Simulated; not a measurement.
# B3C2Y2, r2SCAN: a self-consistent calculation at fixed positions

Program: an electronic-structure code (development build), plane waves with its own PAW datasets. The cell is strained, with displaced atoms. It was generated, and needn't be a real material.

## Input

Lengths are in Å, energies in eV and positions fractional. Keys for the starting density, mixing and convergence are left out.

```yaml
crystal:
  lattice:
    - [3.495627, -0.013613, 0.054443]
    - [1.77533, -6.9439, 0.166846]
    - [-0.058057, 0.073662, -3.70268]
  atoms:
    - { symbol: B, position: [0.000126, 0.003181, 0.999332] }
    - { symbol: C, position: [0.102562, 0.788684, 0.995748] }
    - { symbol: C, position: [0.90419, 0.201131, 0.997871] }
    - { symbol: B, position: [0.222509, 0.567186, 0.998516] }
    - { symbol: B, position: [0.77779, 0.441802, 0.013352] }
    - { symbol: "Y", position: [0.367863, 0.26634, 0.506671] }
    - { symbol: "Y", position: [0.626061, 0.72996, 0.503643] }
kpoints:
  mp_grid: { grid: [5, 3, 5], shift: [0.0, 0.0, 0.5] }
magnetization:
  spin_polarized: false
scf:
  occupations: { method: fermi_dirac, width: 0.0546 }
  lower_state_search: "off"
hamiltonian:
  pseudopotentials: { kind: paw }
  xc: r2scan
basis:
  ecutwfc: 500
```

## Result

- Free energy: -8696.3133 eV per cell, -1242.3305 eV per atom (its zero depends on the PAW datasets)
- Energy extrapolated to zero smearing: -8696.3047 eV per cell
- Valence electrons: 39
- k-points at the start of the run: 38
- Spin: not polarised

Electrons near each atom are the smooth valence density's integral over a sphere (radii in Å: B 1.15, C 1.06, Y 1.40). The spheres may overlap, only waves up to 11 Å⁻¹ are summed, and the values aren't ionic charges.

| Atom | Electrons |
|---|---|
| B 1 | 3.73 |
| C 2 | 4.23 |
| C 3 | 4.25 |
| B 4 | 3.20 |
| B 5 | 3.01 |
| Y 6 | 8.93 |
| Y 7 | 8.97 |

Long-wave Fourier components of the smooth valence density, as its integral over the cell times exp(-iG·r), in electrons:

| h k l | d, Å | Re | Im |
|---|---|---|---|
| 0 1 0 | 6.933 | -2.44 | 0.13 |
| 0 0 1 | 3.699 | -1.71 | 0.41 |
| 0 2 0 | 3.466 | -12.6 | -0.81 |
| 1 1 0 | 3.394 | -1.00 | -0.27 |
| 1 0 0 | 3.383 | -1.55 | -0.23 |
| 0 1 -1 | 3.319 | 1.56 | 0.01 |
| 0 1 1 | 3.211 | 1.59 | 0.21 |
| 1 2 0 | 2.797 | 6.22 | 0.29 |
| 1 -1 0 | 2.778 | 6.13 | 0.14 |
| 0 2 -1 | 2.581 | 7.50 | 0.21 |
| 1 1 -1 | 2.552 | 10.2 | 0.32 |
| 1 0 -1 | 2.522 | 10.1 | 0.14 |
| 0 2 1 | 2.481 | 7.08 | -0.58 |
| 1 0 1 | 2.471 | 10.1 | -0.11 |

This state isn't known to be the ground state.
